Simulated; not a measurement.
# Sb2Sc3S8Tl, PBEsol: a self-consistent calculation at fixed positions

Program: an electronic-structure code (development build), plane waves with its own PAW datasets. The cell is a slab in vacuum. It was generated, and needn't be a real material.

## Input

Lengths are in Å, energies in eV and positions fractional. Keys for the starting density, mixing and convergence are left out.

```yaml
crystal:
  lattice:
    - [7.99916, 0.0, 0.0]
    - [0.207954, 6.30996, 0.0]
    - [0.0, 0.0, 22.82732865]
  atoms:
    - { symbol: Sb, position: [0.212158, 0.407875, 0.62222147] }
    - { symbol: Sb, position: [0.199627, 0.571948, 0.42257713] }
    - { symbol: Sc, position: [0.225183, 0.002574, 0.52950991] }
    - { symbol: Sc, position: [0.4663, 0.966768, 0.37239196] }
    - { symbol: Sc, position: [0.978393, 0.986522, 0.3723607] }
    - { symbol: S, position: [0.190717, 0.820944, 0.625397] }
    - { symbol: S, position: [0.245494, 0.240188, 0.42601298] }
    - { symbol: S, position: [0.428811, 0.25616, 0.5728227] }
    - { symbol: S, position: [0.970911, 0.228583, 0.57733655] }
    - { symbol: S, position: [0.737075, 0.246203, 0.42796778] }
    - { symbol: S, position: [0.700883, 0.789191, 0.6276393] }
    - { symbol: S, position: [0.423884, 0.800011, 0.4747742] }
    - { symbol: S, position: [0.952843, 0.75221, 0.47068924] }
    - { symbol: Tl, position: [0.72421, 0.498511, 0.5150909] }
kpoints:
  mp_grid: { grid: [3, 3, 1], shift: [0.0, 0.0, 0.0] }
magnetization:
  spin_polarized: false
scf:
  occupations: { method: fermi_dirac }
  lower_state_search: "off"
hamiltonian:
  pseudopotentials: { kind: paw }
  xc: pbesol
efield:
  axis: 3
  dipole_correction: true
  amplitude: -0.188
basis:
  ecutwfc: 420
```

## Result

- Free energy: -37524.9803 eV per cell, -2680.3557 eV per atom (its zero depends on the PAW datasets)
- Energy extrapolated to zero smearing: -37524.7096 eV per cell
- Valence electrons: 124
- k-points at the start of the run: 5
- Spin: not polarised

Electrons near each atom are the smooth valence density's integral over a sphere (radii in Å: Sb 1.40, Sc 1.40, S 1.32, Tl 1.40). The spheres may overlap, only waves up to 11 Å⁻¹ are summed, and the values aren't ionic charges.

| Atom | Electrons |
|---|---|
| Sb 1 | 13.12 |
| Sb 2 | 13.33 |
| Sc 3 | 9.64 |
| Sc 4 | 9.28 |
| Sc 5 | 9.25 |
| S 6 | 5.14 |
| S 7 | 5.55 |
| S 8 | 5.37 |
| S 9 | 5.17 |
| S 10 | 5.13 |
| S 11 | 4.79 |
| S 12 | 5.33 |
| S 13 | 5.23 |
| Tl 14 | 11.20 |

Long-wave Fourier components of the smooth valence density, as its integral over the cell times exp(-iG·r), in electrons:

| h k l | d, Å | Re | Im |
|---|---|---|---|
| 0 0 1 | 22.827 | -103 | -2.17 |
| 0 0 2 | 11.414 | 53.8 | 4.34 |
| 1 0 0 | 7.995 | 8.05 | -27.1 |
| 0 0 3 | 7.609 | -2.66 | -6.13 |
| 1 0 1 | 7.545 | -2.83 | 22.0 |
| 1 0 -1 | 7.545 | -9.86 | 20.6 |
| 1 0 2 | 6.548 | -1.50 | -7.42 |
| 1 0 -2 | 6.548 | 5.73 | -6.56 |
| 0 1 0 | 6.310 | 0.25 | 0.22 |
| 0 1 1 | 6.082 | 6.58 | -11.9 |
| 0 1 -1 | 6.082 | -2.29 | 12.2 |
| 0 0 4 | 5.707 | -26.4 | 6.49 |
| 0 1 2 | 5.522 | -15.2 | 14.1 |
| 0 1 -2 | 5.522 | 1.03 | -14.9 |

This state isn't known to be the ground state.
